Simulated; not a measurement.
# Cs4Sn2As4, r2SCAN: a self-consistent calculation at fixed positions

Program: an electronic-structure code (development build), plane waves with its own PAW datasets. The cell is strained, with displaced atoms. It was generated, and needn't be a real material.

## Input

Lengths are in Å, energies in eV and positions fractional. Keys for the starting density, mixing and convergence are left out.

```yaml
crystal:
  lattice:
    - [-0.011953, -0.001954, 6.948628]
    - [7.358348, -3.871636, 3.462802]
    - [7.362473, 3.856799, -3.487999]
  atoms:
    - { symbol: Cs, position: [0.3372, 0.996572, 0.691069] }
    - { symbol: Cs, position: [0.657946, 0.992585, 0.285783] }
    - { symbol: Cs, position: [0.177753, 0.684977, 0.023472] }
    - { symbol: Cs, position: [0.851161, 0.30291, 0.999831] }
    - { symbol: Sn, position: [0.262506, 0.505794, 0.492792] }
    - { symbol: Sn, position: [0.738939, 0.512509, 0.492114] }
    - { symbol: As, position: [0.342634, 0.753212, 0.42975] }
    - { symbol: As, position: [0.679377, 0.233082, 0.562189] }
    - { symbol: As, position: [0.161801, 0.426329, 0.762545] }
    - { symbol: As, position: [0.826972, 0.563554, 0.228302] }
kpoints:
  mp_grid: { grid: [4, 3, 3], shift: [0.0, 0.5, 0.0] }
magnetization:
  spin_polarized: false
scf:
  occupations: { method: fermi_dirac }
  lower_state_search: "off"
hamiltonian:
  pseudopotentials: { kind: paw }
  xc: r2scan
basis:
  ecutwfc: 500
```

## Result

- Free energy: -54284.6159 eV per cell, -5428.4616 eV per atom (its zero depends on the PAW datasets)
- Energy extrapolated to zero smearing: -54284.6157 eV per cell
- Valence electrons: 124
- k-points at the start of the run: 19
- Spin: not polarised

Electrons near each atom are the smooth valence density's integral over a sphere (radii in Å: Cs 1.40, Sn 1.40, As 1.40). The spheres may overlap, only waves up to 11 Å⁻¹ are summed, and the values aren't ionic charges.

| Atom | Electrons |
|---|---|
| Cs 1 | 6.68 |
| Cs 2 | 6.69 |
| Cs 3 | 6.69 |
| Cs 4 | 6.68 |
| Sn 5 | 12.33 |
| Sn 6 | 12.42 |
| As 7 | 14.28 |
| As 8 | 14.08 |
| As 9 | 14.06 |
| As 10 | 14.05 |

Long-wave Fourier components of the smooth valence density, as its integral over the cell times exp(-iG·r), in electrons:

| h k l | d, Å | Re | Im |
|---|---|---|---|
| 0 1 1 | 7.360 | 35.4 | 0.75 |
| 0 1 0 | 6.847 | -39.1 | 0.95 |
| 0 0 1 | 6.836 | -37.2 | -3.01 |
| 1 0 -1 | 6.292 | 0.39 | -1.96 |
| 1 1 0 | 6.275 | 2.84 | -2.93 |
| 1 1 -1 | 5.168 | -3.68 | 1.66 |
| 1 0 0 | 5.165 | -1.69 | 0.68 |
| 1 -1 -1 | 4.236 | 21.6 | -1.62 |
| 1 0 -2 | 4.232 | -26.1 | 2.49 |
| 1 2 0 | 4.227 | 22.8 | 2.33 |
| 1 1 1 | 4.220 | -25.5 | -1.20 |
| 0 2 1 | 4.146 | -23.6 | 2.02 |
| 0 1 2 | 4.138 | -23.2 | -1.40 |
| 1 -1 -2 | 4.015 | 1.75 | -0.87 |

This state isn't known to be the ground state.
